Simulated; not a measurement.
# Cs2Mg6Tb2Zn2, PBE: a self-consistent calculation at fixed positions

Program: an electronic-structure code (development build), plane waves with its own PAW datasets. The cell is a known structure type with other elements put in, then strained and with its atoms displaced. It was generated, and needn't be a real material.

## Input

Lengths are in Å, energies in eV and positions fractional. Keys for the starting density, mixing and convergence are left out.

```yaml
crystal:
  lattice:
    - [3.902644, 0.016723, 0.018317]
    - [1.919529, -7.378171, -0.059367]
    - [-0.048374, -0.095188, -10.319905]
  atoms:
    - { symbol: Cs, position: [0.752025, 0.506469, 0.75413] }
    - { symbol: Cs, position: [0.254885, 0.493731, 0.249165] }
    - { symbol: Mg, position: [0.054478, 0.883487, 0.750747] }
    - { symbol: Mg, position: [0.969168, 0.107501, 0.24918] }
    - { symbol: Tb, position: [0.005294, 0.982742, 0.996779] }
    - { symbol: Tb, position: [0.010803, 0.000798, 0.498665] }
    - { symbol: Mg, position: [0.36836, 0.236238, 0.9372] }
    - { symbol: Mg, position: [0.609097, 0.762926, 0.443242] }
    - { symbol: Mg, position: [0.619934, 0.751206, 0.05906] }
    - { symbol: Mg, position: [0.378451, 0.239008, 0.550981] }
    - { symbol: Zn, position: [0.457182, 0.086702, 0.749047] }
    - { symbol: Zn, position: [0.529195, 0.9364, 0.24771] }
kpoints:
  mp_grid: { grid: [5, 3, 2], shift: [0.0, 0.5, 0.5] }
magnetization:
  spin_polarized: false
scf:
  occupations: { method: fermi_dirac }
  lower_state_search: "off"
hamiltonian:
  pseudopotentials: { kind: paw }
  xc: pbe
basis:
  ecutwfc: 420
```

## Result

- Free energy: -49389.2007 eV per cell, -4115.7667 eV per atom (its zero depends on the PAW datasets)
- Energy extrapolated to zero smearing: -49388.2927 eV per cell
- Valence electrons: 140
- k-points at the start of the run: 15
- Spin: not polarised

Electrons near each atom are the smooth valence density's integral over a sphere (radii in Å: Cs 1.40, Mg 1.40, Tb 1.40, Zn 1.40). The spheres may overlap, only waves up to 11 Å⁻¹ are summed, and the values aren't ionic charges.

| Atom | Electrons |
|---|---|
| Cs 1 | 6.76 |
| Cs 2 | 6.75 |
| Mg 3 | 9.22 |
| Mg 4 | 9.31 |
| Tb 5 | 17.18 |
| Tb 6 | 17.20 |
| Mg 7 | 9.17 |
| Mg 8 | 9.14 |
| Mg 9 | 9.16 |
| Mg 10 | 9.17 |
| Zn 11 | 11.58 |
| Zn 12 | 11.60 |

Long-wave Fourier components of the smooth valence density, as its integral over the cell times exp(-iG·r), in electrons:

| h k l | d, Å | Re | Im |
|---|---|---|---|
| 0 0 1 | 10.318 | 0.14 | 0.10 |
| 0 1 0 | 7.385 | 56.2 | 0.77 |
| 0 1 1 | 6.059 | 9.66 | 1.55 |
| 0 1 -1 | 5.954 | -10.9 | 2.84 |
| 0 0 2 | 5.159 | 7.14 | 1.50 |
| 0 1 2 | 4.266 | 11.1 | 3.16 |
| 0 1 -2 | 4.193 | 8.95 | 1.52 |
| 1 0 0 | 3.781 | 0.86 | -4.16 |
| 1 1 0 | 3.765 | -0.28 | -1.35 |
| 0 2 0 | 3.693 | 17.6 | 0.25 |
| 1 0 -1 | 3.566 | -6.55 | 0.18 |
| 1 1 -1 | 3.542 | 9.95 | 1.18 |
| 1 0 1 | 3.534 | 8.23 | 1.30 |
| 1 1 1 | 3.532 | -10.3 | 1.30 |

This state isn't known to be the ground state.
